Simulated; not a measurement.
# Sr2MoMgF6, a composed functional: a self-consistent calculation at fixed positions

Program: an electronic-structure code (development build), plane waves with its own PAW datasets. The cell is a known structure type with other elements put in, then strained and with its atoms displaced. It was generated, and needn't be a real material.

## Input

Lengths are in Å, energies in eV and positions fractional. Keys for the starting density, mixing and convergence are left out.

```yaml
crystal:
  lattice:
    - [0.221313, 5.885826, 0.012339]
    - [5.62904, 0.222736, -0.124985]
    - [3.014732, 3.043944, -4.228099]
  atoms:
    - { symbol: Sr, position: [0.250923, 0.748764, 0.491426] }
    - { symbol: Sr, position: [0.762585, 0.24612, 0.484185] }
    - { symbol: Mo, position: [0.99007, 0.012143, 0.989151] }
    - { symbol: Mg, position: [0.486646, 0.499131, 0.00895] }
    - { symbol: F, position: [0.238851, 0.243902, 0.501567] }
    - { symbol: F, position: [0.779297, 0.771572, 0.492593] }
    - { symbol: F, position: [0.201577, 0.266785, 0.020287] }
    - { symbol: F, position: [0.783101, 0.743774, 0.984621] }
    - { symbol: F, position: [0.271479, 0.774703, 0.008295] }
    - { symbol: F, position: [0.727887, 0.239965, 0.970294] }
kpoints:
  mp_grid: { grid: [4, 4, 4], shift: [0.0, 0.5, 0.5] }
magnetization:
  spin_polarized: false
scf:
  occupations: { method: cold, width: 0.1371 }
  lower_state_search: "off"
hamiltonian:
  pseudopotentials: { kind: paw }
  xc: { exchange: { rpbe: 0.59, slater: 0.41 }, correlation: lda }
basis:
  ecutwfc: 420
```

## Result

- Free energy: -18790.0936 eV per cell, -1879.0094 eV per atom (its zero depends on the PAW datasets)
- Energy extrapolated to zero smearing: -18790.0970 eV per cell
- Valence electrons: 86
- k-points at the start of the run: 32
- Spin: not polarised

Electrons near each atom are the smooth valence density's integral over a sphere (radii in Å: Sr 1.40, Mo 1.40, Mg 1.40, F 0.96). The spheres may overlap, only waves up to 11 Å⁻¹ are summed, and the values aren't ionic charges.

| Atom | Electrons |
|---|---|
| Sr 1 | 8.05 |
| Sr 2 | 8.05 |
| Mo 3 | 13.35 |
| Mg 4 | 9.57 |
| F 5 | 6.78 |
| F 6 | 6.75 |
| F 7 | 6.76 |
| F 8 | 6.77 |
| F 9 | 6.79 |
| F 10 | 6.82 |

Long-wave Fourier components of the smooth valence density, as its integral over the cell times exp(-iG·r), in electrons:

| h k l | d, Å | Re | Im |
|---|---|---|---|
| 1 0 0 | 4.817 | 6.29 | 0.05 |
| 1 0 1 | 4.785 | -0.24 | 1.07 |
| 0 1 1 | 4.754 | 2.02 | 0.45 |
| 0 1 0 | 4.564 | 4.07 | -0.93 |
| 1 1 1 | 4.224 | 16.9 | -0.62 |
| 0 0 1 | 4.169 | 17.7 | -0.33 |
| 1 -1 0 | 3.909 | 17.1 | 2.95 |
| 1 1 2 | 3.009 | 12.3 | 3.80 |
| 2 0 1 | 2.936 | 14.3 | -0.32 |
| 1 1 0 | 2.926 | 12.8 | 0.78 |
| 1 -1 -1 | 2.903 | 11.5 | 1.72 |
| 0 2 1 | 2.806 | 12.8 | 0.26 |
| 1 -1 1 | 2.803 | 11.9 | 1.18 |
| 2 1 2 | 2.570 | -10.6 | 0.59 |

This state isn't known to be the ground state.
